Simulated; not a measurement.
# Se4Pd2O10, a composed functional: a self-consistent calculation at fixed positions

Program: an electronic-structure code (development build), plane waves with its own PAW datasets. The cell is a slab in vacuum. It was generated, and needn't be a real material.

## Input

Lengths are in Å, energies in eV and positions fractional. Keys for the starting density, mixing and convergence are left out.

```yaml
crystal:
  lattice:
    - [5.704761, 0.0, 0.0]
    - [-2.717976, 6.214174, 0.0]
    - [0.0, 0.0, 23.07288159]
  atoms:
    - { symbol: Se, position: [0.607943, 0.064011, 0.61534039] }
    - { symbol: Se, position: [0.857773, 0.548977, 0.57495491] }
    - { symbol: Se, position: [0.607522, 0.366699, 0.42512089] }
    - { symbol: Se, position: [0.347953, 0.865893, 0.46192407] }
    - { symbol: Pd, position: [0.992066, 0.013514, 0.37001335] }
    - { symbol: Pd, position: [0.131367, 0.206858, 0.51718057] }
    - { symbol: O, position: [0.653367, 0.780614, 0.3693516] }
    - { symbol: O, position: [0.016199, 0.458199, 0.5149343] }
    - { symbol: O, position: [0.386301, 0.302535, 0.36839785] }
    - { symbol: O, position: [0.198505, 0.948518, 0.51897535] }
    - { symbol: O, position: [0.598186, 0.287093, 0.59337726] }
    - { symbol: O, position: [0.607995, 0.115471, 0.44218348] }
    - { symbol: O, position: [0.765607, 0.007655, 0.5610139] }
    - { symbol: O, position: [0.09261, 0.598799, 0.63160215] }
    - { symbol: O, position: [0.454012, 0.427222, 0.4765822] }
    - { symbol: O, position: [0.146234, 0.824306, 0.40600251] }
kpoints:
  mp_grid: { grid: [4, 3, 1], shift: [0.5, 0.5, 0.0] }
magnetization:
  spin_polarized: false
scf:
  occupations: { method: fermi_dirac }
  lower_state_search: "off"
hamiltonian:
  pseudopotentials: { kind: paw }
  xc:
    exchange: { pbe: { weight: 1.0, kappa: 0.484, mu: 0.1516 } }
    correlation: { pbe: { weight: 1.0, beta: 0.0571 } }
efield:
  axis: 3
  dipole_correction: true
basis:
  ecutwfc: 420
```

## Result

- Free energy: -41160.5768 eV per cell, -2572.5360 eV per atom (its zero depends on the PAW datasets)
- Energy extrapolated to zero smearing: -41160.4036 eV per cell
- Valence electrons: 160
- k-points at the start of the run: 6
- Spin: not polarised

Electrons near each atom are the smooth valence density's integral over a sphere (radii in Å: Se 1.40, Pd 1.40, O 0.95). The spheres may overlap, only waves up to 11 Å⁻¹ are summed, and the values aren't ionic charges.

| Atom | Electrons |
|---|---|
| Se 1 | 16.39 |
| Se 2 | 15.56 |
| Se 3 | 16.73 |
| Se 4 | 16.25 |
| Pd 5 | 17.11 |
| Pd 6 | 17.33 |
| O 7 | 5.35 |
| O 8 | 5.55 |
| O 9 | 5.59 |
| O 10 | 5.68 |
| O 11 | 5.87 |
| O 12 | 5.77 |
| O 13 | 5.67 |
| O 14 | 5.49 |
| O 15 | 5.79 |
| O 16 | 5.72 |

Long-wave Fourier components of the smooth valence density, as its integral over the cell times exp(-iG·r), in electrons:

| h k l | d, Å | Re | Im |
|---|---|---|---|
| 0 0 1 | 23.073 | -136 | -8.24 |
| 0 0 2 | 11.536 | 78.4 | 10.3 |
| 0 0 3 | 7.691 | -15.6 | -5.09 |
| 0 1 0 | 6.214 | 20.0 | -20.8 |
| 0 1 1 | 6.000 | -12.7 | 9.35 |
| 0 1 -1 | 6.000 | -16.8 | 29.2 |
| 0 0 4 | 5.768 | -24.1 | -2.95 |
| 0 1 2 | 5.471 | -1.00 | -1.34 |
| 0 1 -2 | 5.471 | 6.49 | -28.7 |
| 1 0 0 | 5.227 | -0.43 | 4.09 |
| 1 -1 0 | 5.142 | -8.13 | -23.0 |
| 1 0 1 | 5.098 | -8.13 | 0.92 |
| 1 0 -1 | 5.098 | 9.88 | -1.82 |
| 1 -1 1 | 5.019 | 5.50 | -6.18 |

This state isn't known to be the ground state.
